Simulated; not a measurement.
# Se8Ge4, a composed functional: a self-consistent calculation at fixed positions

Program: an electronic-structure code (development build), plane waves with its own PAW datasets. The cell is a known structure type with other elements put in, at an estimated volume. It was generated, and needn't be a real material.

## Input

Lengths are in Å, energies in eV and positions fractional. Keys for the starting density, mixing and convergence are left out.

```yaml
crystal:
  lattice:
    - [6.797998, 0.0, 0.0]
    - [-3.233665, 5.848131, 0.0]
    - [-0.216289, -2.120579, 6.467957]
  atoms:
    - { symbol: Se, position: [0.36, 0.4875, 0.2228] }
    - { symbol: Se, position: [0.64, 0.5125, 0.7772] }
    - { symbol: Ge, position: [0.302, 0.3038, 0.4937] }
    - { symbol: Ge, position: [0.698, 0.6962, 0.5063] }
    - { symbol: Se, position: [0.362, 0.983, 0.222] }
    - { symbol: Se, position: [0.638, 0.017, 0.778] }
    - { symbol: Se, position: [0.1221, 0.9893, 0.7089] }
    - { symbol: Se, position: [0.8779, 0.0107, 0.2911] }
    - { symbol: Se, position: [0.1221, 0.4893, 0.7089] }
    - { symbol: Se, position: [0.8779, 0.5107, 0.2911] }
    - { symbol: Ge, position: [0.3027, 0.7474, 0.4943] }
    - { symbol: Ge, position: [0.6973, 0.2526, 0.5057] }
kpoints:
  mp_grid: { grid: [3, 3, 3], shift: [0.5, 0.0, 0.0] }
magnetization:
  spin_polarized: false
scf:
  occupations: { method: gaussian, width: 0.0127 }
  lower_state_search: "off"
hamiltonian:
  pseudopotentials: { kind: paw }
  xc: { exchange: r2scan, correlation: pbe }
basis:
  ecutwfc: 500
```

## Result

- Free energy: -61027.2652 eV per cell, -5085.6054 eV per atom (its zero depends on the PAW datasets)
- Energy extrapolated to zero smearing: -61027.2649 eV per cell
- Valence electrons: 184
- k-points at the start of the run: 14
- Spin: not polarised

Electrons near each atom are the smooth valence density's integral over a sphere (radii in Å: Se 1.40, Ge 1.40). The spheres may overlap, only waves up to 11 Å⁻¹ are summed, and the values aren't ionic charges.

| Atom | Electrons |
|---|---|
| Se 1 | 15.12 |
| Se 2 | 15.12 |
| Ge 3 | 13.14 |
| Ge 4 | 13.14 |
| Se 5 | 15.00 |
| Se 6 | 15.00 |
| Se 7 | 15.01 |
| Se 8 | 15.01 |
| Se 9 | 15.14 |
| Se 10 | 15.14 |
| Ge 11 | 13.10 |
| Ge 12 | 13.10 |

Long-wave Fourier components of the smooth valence density, as its integral over the cell times exp(-iG·r), in electrons:

| h k l | d, Å | Re | Im |
|---|---|---|---|
| 0 0 1 | 6.468 | -55.2 | 0.00 |
| 1 0 0 | 5.847 | -11.3 | 0.00 |
| 1 -1 0 | 5.747 | 0.64 | 0.00 |
| 0 1 0 | 5.557 | -8.24 | 0.00 |
| 0 1 -1 | 5.067 | 7.71 | 0.00 |
| 1 0 -1 | 4.801 | 5.05 | 0.00 |
| 1 -1 1 | 4.632 | -0.56 | 0.00 |
| 1 -1 -1 | 4.024 | -2.52 | 0.00 |
| 1 0 1 | 3.986 | -6.41 | 0.00 |
| 0 1 1 | 3.686 | 8.16 | 0.00 |
| 2 -1 0 | 3.397 | 7.77 | 0.00 |
| 1 1 -1 | 3.337 | -3.37 | 0.00 |
| 1 1 0 | 3.279 | 3.57 | 0.00 |
| 0 1 -2 | 3.273 | -7.13 | 0.00 |

This state isn't known to be the ground state.
